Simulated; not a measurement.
# BiKS2, PBE: a self-consistent calculation at fixed positions

Program: an electronic-structure code (development build), plane waves with its own PAW datasets. The cell matches entry 1559617 of the Crystallography Open Database, at 1.007 times its volume per atom.

## Input

Lengths are in Å, energies in eV and positions fractional. Keys for the starting density, mixing and convergence are left out.

```yaml
crystal:
  lattice:
    - [2.068926, 3.58348, 0.0]
    - [-2.068926, 3.58348, 0.0]
    - [0.0, -2.388987, 7.379615]
  atoms:
    - { symbol: Bi, position: [0.0, 0.0, 0.0] }
    - { symbol: K, position: [0.5, 0.5, 0.5] }
    - { symbol: S, position: [0.73773, 0.73773, 0.21319] }
    - { symbol: S, position: [0.26227, 0.26227, 0.78681] }
kpoints:
  mp_grid: { grid: [5, 5, 3], shift: [0.5, 0.5, 0.0] }
magnetization:
  spin_polarized: false
scf:
  occupations: { method: fermi_dirac }
  lower_state_search: "off"
hamiltonian:
  pseudopotentials: { kind: paw }
  xc: pbe
basis:
  ecutwfc: 420
```

## Result

- Free energy: -15741.7029 eV per cell, -3935.4257 eV per atom (its zero depends on the PAW datasets)
- Energy extrapolated to zero smearing: -15741.7029 eV per cell
- Valence electrons: 36
- k-points at the start of the run: 24
- Spin: not polarised

Electrons near each atom are the smooth valence density's integral over a sphere (radii in Å: Bi 1.40, K 1.40, S 1.32). The spheres may overlap, only waves up to 11 Å⁻¹ are summed, and the values aren't ionic charges.

| Atom | Electrons |
|---|---|
| Bi 1 | 12.59 |
| K 2 | 7.85 |
| S 3 | 5.26 |
| S 4 | 5.26 |

Long-wave Fourier components of the smooth valence density, as the integral over the cell of the density times exp(-iG·r), in electrons:

| h k l | d, Å | Re | Im |
|---|---|---|---|
| 0 0 1 | 7.380 | 7.66 | 0.00 |
| 0 0 2 | 3.690 | 8.92 | 0.00 |
| 1 1 -1 | 3.537 | 2.81 | 0.00 |
| 0 1 0 | 3.537 | 2.82 | 0.00 |
| 1 0 0 | 3.537 | 2.82 | 0.00 |
| 1 1 0 | 3.409 | 8.04 | 0.00 |
| 0 1 -1 | 3.409 | 8.04 | 0.00 |
| 1 0 -1 | 3.409 | 8.04 | 0.00 |
| 1 1 -2 | 3.008 | 18.0 | 0.00 |
| 0 1 1 | 3.008 | 18.0 | 0.00 |
| 1 0 1 | 3.008 | 18.0 | 0.00 |
| 0 1 -2 | 2.785 | 0.81 | 0.00 |
| 1 0 -2 | 2.785 | 0.81 | 0.00 |
| 1 1 1 | 2.785 | 0.81 | 0.00 |

This state isn't known to be the ground state.
